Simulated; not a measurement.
# CoZn7Se8, r2SCAN: a self-consistent calculation at fixed positions

Program: an electronic-structure code (development build), plane waves with its own PAW datasets. The cell is a crystal's, with a point defect. It was generated, and needn't be a real material.

## Input

Lengths are in Å, energies in eV and positions fractional. Keys for the starting density, mixing and convergence are left out.

```yaml
crystal:
  lattice:
    - [0.0, 5.75473569, 5.75473569]
    - [5.75473569, 0.0, 5.75473569]
    - [5.75473569, 5.75473569, 0.0]
  atoms:
    - { symbol: Co, position: [0.0, 0.0, 0.0], spin: 5.0 }
    - { symbol: Zn, position: [0.0, 0.0, 0.5] }
    - { symbol: Zn, position: [0.0, 0.5, 0.0] }
    - { symbol: Zn, position: [0.0, 0.5, 0.5] }
    - { symbol: Zn, position: [0.5, 0.0, 0.0] }
    - { symbol: Zn, position: [0.5, 0.0, 0.5] }
    - { symbol: Zn, position: [0.5, 0.5, 0.0] }
    - { symbol: Zn, position: [0.5, 0.5, 0.5] }
    - { symbol: Se, position: [0.127342459, 0.127342459, 0.127342459] }
    - { symbol: Se, position: [0.127342459, 0.127342459, 0.617972624] }
    - { symbol: Se, position: [0.127342459, 0.617972624, 0.127342459] }
    - { symbol: Se, position: [0.125, 0.625, 0.625] }
    - { symbol: Se, position: [0.617972624, 0.127342459, 0.127342459] }
    - { symbol: Se, position: [0.625, 0.125, 0.625] }
    - { symbol: Se, position: [0.625, 0.625, 0.125] }
    - { symbol: Se, position: [0.625, 0.625, 0.625] }
kpoints:
  mp_grid: { grid: [3, 3, 3], shift: [0.0, 0.0, 0.0] }
magnetization:
  spin_polarized: true
scf:
  occupations: { method: fermi_dirac, width: 0.0238 }
hamiltonian:
  pseudopotentials: { kind: paw }
  xc: r2scan
basis:
  ecutwfc: 500
total_charge: 2
```

## Result

- Free energy: -72259.7979 eV per cell, -4516.2374 eV per atom (its zero depends on the PAW datasets)
- Energy extrapolated to zero smearing: -72259.7908 eV per cell
- Valence electrons: 227
- k-points at the start of the run: 4
- Spin: collinear

Electrons near each atom are the smooth valence density's integral over a sphere (radii in Å: Co 1.39, Zn 1.40, Se 1.40). The spheres may overlap, only waves up to 11 Å⁻¹ are summed, and the values aren't ionic charges. The spin moments are the program's own, from other spheres that don't overlap.

| Atom | Electrons | Spin moment, μB |
|---|---|---|
| Co 1 | 15.94 | 2.46 |
| Zn 2 | 11.15 | 0.00 |
| Zn 3 | 11.15 | 0.00 |
| Zn 4 | 11.15 | 0.00 |
| Zn 5 | 11.15 | 0.00 |
| Zn 6 | 11.15 | 0.00 |
| Zn 7 | 11.15 | 0.00 |
| Zn 8 | 11.13 | 0.01 |
| Se 9 | 15.00 | -0.02 |
| Se 10 | 15.00 | -0.02 |
| Se 11 | 15.00 | -0.02 |
| Se 12 | 15.00 | 0.02 |
| Se 13 | 15.00 | -0.02 |
| Se 14 | 15.00 | 0.02 |
| Se 15 | 15.00 | 0.02 |
| Se 16 | 15.00 | 0.02 |

Long-wave Fourier components of the smooth valence density, as its integral over the cell times exp(-iG·r), in electrons:

| h k l | d, Å | Re | Im |
|---|---|---|---|
| 0 1 0 | 6.645 | 3.85 | -0.91 |
| 1 0 0 | 6.645 | 3.85 | -0.91 |
| 0 0 1 | 6.645 | 3.85 | -0.91 |
| 1 1 1 | 6.645 | 3.85 | 0.91 |
| 0 1 1 | 5.755 | 3.03 | 0.00 |
| 1 0 1 | 5.755 | 3.03 | 0.00 |
| 1 1 0 | 5.755 | 3.03 | 0.00 |
| 1 -1 0 | 4.069 | 4.46 | 0.00 |
| 0 1 -1 | 4.069 | 4.46 | 0.00 |
| 1 0 -1 | 4.069 | 4.46 | 0.00 |
| 1 1 2 | 4.069 | 4.46 | 0.00 |
| 1 2 1 | 4.069 | 4.46 | 0.00 |
| 2 1 1 | 4.069 | 4.46 | 0.00 |
| 1 -1 1 | 3.470 | 4.05 | -0.28 |

This state isn't known to be the ground state.
